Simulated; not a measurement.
# Na12O10Pb2, PBE: a self-consistent calculation at fixed positions

Program: an electronic-structure code (development build), plane waves with its own PAW datasets. The cell is strained, with displaced atoms. It was generated, and needn't be a real material.

## Input

Lengths are in Å, energies in eV and positions fractional. Keys for the starting density, mixing and convergence are left out.

```yaml
crystal:
  lattice:
    - [-7.80344, -0.031507, 5.589916]
    - [3.913598, -3.909562, 2.833363]
    - [3.936687, 3.924234, 2.821663]
  atoms:
    - { symbol: Na, position: [0.350749, 0.358013, 0.931283] }
    - { symbol: Na, position: [0.851587, 0.840001, 0.445302] }
    - { symbol: Na, position: [0.157539, 0.566604, 0.170538] }
    - { symbol: Na, position: [0.640345, 0.047373, 0.657797] }
    - { symbol: Na, position: [0.135483, 0.127013, 0.557279] }
    - { symbol: Na, position: [0.658626, 0.629361, 0.106916] }
    - { symbol: Na, position: [0.348727, 0.924948, 0.339781] }
    - { symbol: Na, position: [0.848795, 0.446558, 0.871841] }
    - { symbol: O, position: [0.364522, 0.633895, 0.632655] }
    - { symbol: O, position: [0.849182, 0.12557, 0.127937] }
    - { symbol: O, position: [0.99984, 0.732537, 0.263106] }
    - { symbol: O, position: [0.502432, 0.242742, 0.789988] }
    - { symbol: O, position: [0.10841, 0.846851, 0.841487] }
    - { symbol: O, position: [0.62398, 0.376266, 0.34834] }
    - { symbol: O, position: [0.987473, 0.26611, 0.736052] }
    - { symbol: O, position: [0.487956, 0.768914, 0.234698] }
    - { symbol: O, position: [0.213026, 0.201526, 0.21969] }
    - { symbol: O, position: [0.723145, 0.750798, 0.722619] }
    - { symbol: Na, position: [0.120876, 0.650868, 0.583892] }
    - { symbol: Na, position: [0.624742, 0.123816, 0.144507] }
    - { symbol: Na, position: [0.376899, 0.868703, 0.877188] }
    - { symbol: Na, position: [0.855684, 0.359452, 0.381439] }
    - { symbol: Pb, position: [0.024342, 0.014902, 0.033381] }
    - { symbol: Pb, position: [0.51204, 0.53835, 0.51884] }
kpoints:
  mp_grid: { grid: [2, 3, 3], shift: [0.0, 0.5, 0.5] }
magnetization:
  spin_polarized: false
scf:
  occupations: { method: fermi_dirac }
  lower_state_search: "off"
hamiltonian:
  pseudopotentials: { kind: paw }
  xc: pbe
basis:
  ecutwfc: 420
```

## Result

- Free energy: -47326.8610 eV per cell, -1971.9525 eV per atom (its zero depends on the PAW datasets)
- Energy extrapolated to zero smearing: -47326.8607 eV per cell
- Valence electrons: 196
- k-points at the start of the run: 10
- Spin: not polarised

Electrons near each atom are the smooth valence density's integral over a sphere (radii in Å: Na 1.40, O 0.95, Pb 1.40). The spheres may overlap, only waves up to 11 Å⁻¹ are summed, and the values aren't ionic charges.

| Atom | Electrons |
|---|---|
| Na 1 | 8.46 |
| Na 2 | 8.44 |
| Na 3 | 8.39 |
| Na 4 | 8.47 |
| Na 5 | 8.44 |
| Na 6 | 8.63 |
| Na 7 | 8.56 |
| Na 8 | 8.40 |
| O 9 | 5.69 |
| O 10 | 5.60 |
| O 11 | 5.68 |
| O 12 | 5.59 |
| O 13 | 5.61 |
| O 14 | 5.64 |
| O 15 | 5.58 |
| O 16 | 5.68 |
| O 17 | 5.61 |
| O 18 | 5.56 |
| Na 19 | 8.63 |
| Na 20 | 8.62 |
| Na 21 | 8.48 |
| Na 22 | 8.53 |
| Pb 23 | 12.30 |
| Pb 24 | 12.30 |

Long-wave Fourier components of the smooth valence density, as the integral over the cell of the density times exp(-iG·r), in electrons:

| h k l | d, Å | Re | Im |
|---|---|---|---|
| 1 0 0 | 9.097 | -0.18 | 1.19 |
| 0 0 1 | 5.959 | -2.01 | -5.77 |
| 0 1 0 | 5.953 | 1.88 | 5.80 |
| 1 0 -1 | 5.553 | 0.65 | 0.86 |
| 1 -1 0 | 5.520 | 1.50 | -1.40 |
| 1 -1 -1 | 4.748 | 1.92 | -4.20 |
| 0 1 1 | 4.584 | 12.6 | -11.6 |
| 1 1 0 | 4.574 | 18.4 | -7.60 |
| 1 0 1 | 4.561 | 10.5 | -5.85 |
| 2 0 0 | 4.548 | 11.0 | -7.84 |
| 2 0 -1 | 4.053 | 3.63 | -1.23 |
| 2 -1 0 | 4.030 | 2.64 | -5.48 |
| 0 1 -1 | 3.917 | 7.37 | -8.20 |
| 2 -1 -1 | 3.913 | 8.03 | 4.06 |

This state isn't known to be the ground state.
